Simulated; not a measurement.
# B2Ru2, PBE: a self-consistent calculation at fixed positions

Program: an electronic-structure code (development build), plane waves with its own PAW datasets. The cell is a known structure type with other elements put in, at an estimated volume. It was generated, and needn't be a real material.

## Input

Lengths are in Å, energies in eV and positions fractional. Keys for the starting density, mixing and convergence are left out.

```yaml
crystal:
  lattice:
    - [1.464782, 2.537076, 0.0]
    - [-1.464782, 2.537076, 0.0]
    - [0.0, 0.0, 4.850646]
  atoms:
    - { symbol: B, position: [0.66667, 0.66666, 0.0] }
    - { symbol: B, position: [0.33334, 0.33333, 0.5] }
    - { symbol: Ru, position: [0.66667, 0.66666, 0.375] }
    - { symbol: Ru, position: [0.33334, 0.33333, 0.875] }
kpoints:
  mp_grid: { grid: [7, 7, 4], shift: [0.0, 0.0, 0.5] }
magnetization:
  spin_polarized: false
scf:
  occupations: { method: fermi_dirac }
  lower_state_search: "off"
hamiltonian:
  pseudopotentials: { kind: paw }
  xc: pbe
basis:
  ecutwfc: 420
```

## Result

- Free energy: -12062.7461 eV per cell, -3015.6865 eV per atom (its zero depends on the PAW datasets)
- Energy extrapolated to zero smearing: -12062.7035 eV per cell
- Valence electrons: 38
- k-points at the start of the run: 16
- Spin: not polarised

Electrons near each atom are the smooth valence density's integral over a sphere (radii in Å: B 1.15, Ru 1.40). The spheres may overlap, only waves up to 11 Å⁻¹ are summed, and the values aren't ionic charges.

| Atom | Electrons |
|---|---|
| B 1 | 4.93 |
| B 2 | 4.93 |
| Ru 3 | 16.69 |
| Ru 4 | 16.69 |

Long-wave Fourier components of the smooth valence density, as its integral over the cell times exp(-iG·r), in electrons:

| h k l | d, Å | Re | Im |
|---|---|---|---|
| 0 1 0 | 2.537 | -9.32 | 0.00 |
| 1 0 0 | 2.537 | -9.32 | 0.00 |
| 1 1 0 | 2.537 | -9.32 | 0.00 |
| 0 0 2 | 2.425 | 2.12 | 15.4 |
| 0 1 1 | 2.248 | 8.57 | -7.06 |
| 0 1 -1 | 2.248 | -8.57 | -7.06 |
| 1 0 1 | 2.248 | 8.57 | -7.06 |
| 1 0 -1 | 2.248 | -8.57 | -7.06 |
| 1 1 1 | 2.248 | -8.57 | 7.06 |
| 1 1 -1 | 2.248 | 8.57 | 7.06 |
| 0 1 2 | 1.753 | -0.30 | -4.59 |
| 0 1 -2 | 1.753 | -0.30 | 4.59 |
| 1 0 2 | 1.753 | -0.30 | -4.59 |
| 1 0 -2 | 1.753 | -0.30 | 4.59 |

This state isn't known to be the ground state.
